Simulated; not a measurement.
# Co2I2S2, PBE with spin-orbit coupling: a self-consistent calculation at fixed positions

Program: an electronic-structure code (development build), plane waves with its own PAW datasets. The cell is a known structure type with other elements put in, at an estimated volume. It was generated, and needn't be a real material.

## Input

Lengths are in Å, energies in eV and positions fractional. Keys for the starting density, mixing and convergence are left out.

```yaml
crystal:
  lattice:
    - [3.7971584, 0.0, 0.0]
    - [0.0, 3.7971584, 0.0]
    - [0.0, 0.0, 9.04291453]
  atoms:
    - { symbol: Co, position: [0.75, 0.75, 0.38386], spin: 3, spin_axis: [1.0, 0.0, 0.0] }
    - { symbol: Co, position: [0.25, 0.25, 0.61614], spin: 3, spin_axis: [1.0, 0.0, 0.0] }
    - { symbol: I, position: [0.25, 0.25, 0.17918] }
    - { symbol: I, position: [0.75, 0.75, 0.82082] }
    - { symbol: S, position: [0.75, 0.25, 0.5] }
    - { symbol: S, position: [0.25, 0.75, 0.5] }
kpoints:
  mp_grid: { grid: [5, 5, 2], shift: [0.0, 0.0, 0.0] }
magnetization:
  noncollinear: true
  spin_orbit: true
scf:
  occupations: { method: fermi_dirac, width: 0.1396 }
hamiltonian:
  pseudopotentials: { kind: paw_fr }
  xc: pbe
basis:
  ecutwfc: 420
```

## Result

The moments were held by a constraint that the input above leaves out: spin_locking {"lock_directions": true}.

- Free energy: -27087.8685 eV per cell, -4514.6447 eV per atom (its zero depends on the PAW datasets)
- Energy extrapolated to zero smearing: -27087.6728 eV per cell
- Valence electrons: 80
- k-points at the start of the run: 18
- Spin: spinor wavefunctions, with every site's spin moment under 0.01 μB

Electrons near each atom are the smooth valence density's integral over a sphere (radii in Å: Co 1.39, I 1.40, S 1.32). The spheres may overlap, only waves up to 11 Å⁻¹ are summed, and the values aren't ionic charges.

| Atom | Electrons |
|---|---|
| Co 1 | 17.15 |
| Co 2 | 17.15 |
| I 3 | 14.99 |
| I 4 | 14.99 |
| S 5 | 5.76 |
| S 6 | 5.76 |

Long-wave Fourier components of the smooth valence density, as its integral over the cell times exp(-iG·r), in electrons:

| h k l | d, Å | Re | Im |
|---|---|---|---|
| 0 0 1 | 9.043 | -21.5 | 0.00 |
| 0 0 2 | 4.521 | -5.02 | 0.00 |
| 0 1 1 | 3.501 | -2.70 | 0.00 |
| 0 1 -1 | 3.501 | 2.70 | 0.00 |
| 1 0 1 | 3.501 | -2.70 | 0.00 |
| 1 0 -1 | 3.501 | 2.70 | 0.00 |
| 0 0 3 | 3.014 | -10.4 | 0.00 |
| 0 1 2 | 2.908 | -39.8 | 0.00 |
| 0 1 -2 | 2.908 | 39.8 | 0.00 |
| 1 0 2 | 2.908 | -39.8 | 0.00 |
| 1 0 -2 | 2.908 | 39.8 | 0.00 |
| 1 1 0 | 2.685 | -37.7 | 0.00 |
| 1 -1 0 | 2.685 | 37.7 | 0.00 |
| 1 1 1 | 2.574 | 5.98 | 0.00 |
